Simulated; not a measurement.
# Hg3Se3, PBE: a self-consistent calculation at fixed positions

Program: an electronic-structure code (development build), plane waves with its own PAW datasets. The cell is a known structure type with other elements put in, then strained and with its atoms displaced. It was generated, and needn't be a real material.

## Input

Lengths are in Å, energies in eV and positions fractional. Keys for the starting density, mixing and convergence are left out.

```yaml
crystal:
  lattice:
    - [4.38128, 0.094357, 0.06142]
    - [-2.108924, 3.745138, -0.013028]
    - [0.140852, 0.046821, 9.853461]
  atoms:
    - { symbol: Hg, position: [0.355728, 0.991978, 0.344634] }
    - { symbol: Hg, position: [0.97823, 0.32781, 0.659685] }
    - { symbol: Hg, position: [0.632987, 0.686634, 0.002749] }
    - { symbol: Se, position: [0.213156, 0.021436, 0.831016] }
    - { symbol: Se, position: [0.002159, 0.218599, 0.16515] }
    - { symbol: Se, position: [0.761559, 0.762978, 0.480886] }
kpoints:
  mp_grid: { grid: [5, 5, 2], shift: [0.5, 0.5, 0.5] }
magnetization:
  spin_polarized: false
scf:
  occupations: { method: fermi_dirac, width: 0.0534 }
  lower_state_search: "off"
hamiltonian:
  pseudopotentials: { kind: paw }
  xc: pbe
basis:
  ecutwfc: 420
```

## Result

- Free energy: -57847.5123 eV per cell, -9641.2520 eV per atom (its zero depends on the PAW datasets)
- Energy extrapolated to zero smearing: -57847.5110 eV per cell
- Valence electrons: 108
- k-points at the start of the run: 25
- Spin: not polarised

Electrons near each atom are the smooth valence density's integral over a sphere (radii in Å: Hg 1.40, Se 1.40). The spheres may overlap, only waves up to 11 Å⁻¹ are summed, and the values aren't ionic charges.

| Atom | Electrons |
|---|---|
| Hg 1 | 18.48 |
| Hg 2 | 18.44 |
| Hg 3 | 18.44 |
| Se 4 | 14.83 |
| Se 5 | 14.84 |
| Se 6 | 14.88 |

Long-wave Fourier components of the smooth valence density, as its integral over the cell times exp(-iG·r), in electrons:

| h k l | d, Å | Re | Im |
|---|---|---|---|
| 0 0 1 | 9.850 | -1.80 | -1.69 |
| 0 0 2 | 4.925 | 2.83 | 2.67 |
| 1 0 0 | 3.863 | 11.9 | 1.49 |
| 0 1 0 | 3.790 | 17.7 | -0.16 |
| 1 -1 0 | 3.722 | 14.9 | 6.22 |
| 1 0 1 | 3.632 | -4.79 | 9.30 |
| 1 0 -1 | 3.561 | -6.37 | -13.1 |
| 0 1 1 | 3.547 | 0.22 | -8.22 |
| 0 1 -1 | 3.527 | -7.76 | 9.55 |
| 1 -1 1 | 3.504 | 15.7 | 5.45 |
| 1 -1 -1 | 3.459 | 12.6 | 4.19 |
| 0 0 3 | 3.283 | 5.99 | -6.65 |
| 1 0 2 | 3.083 | 0.77 | 3.09 |
| 0 1 2 | 3.016 | -33.7 | 57.1 |

This state isn't known to be the ground state.
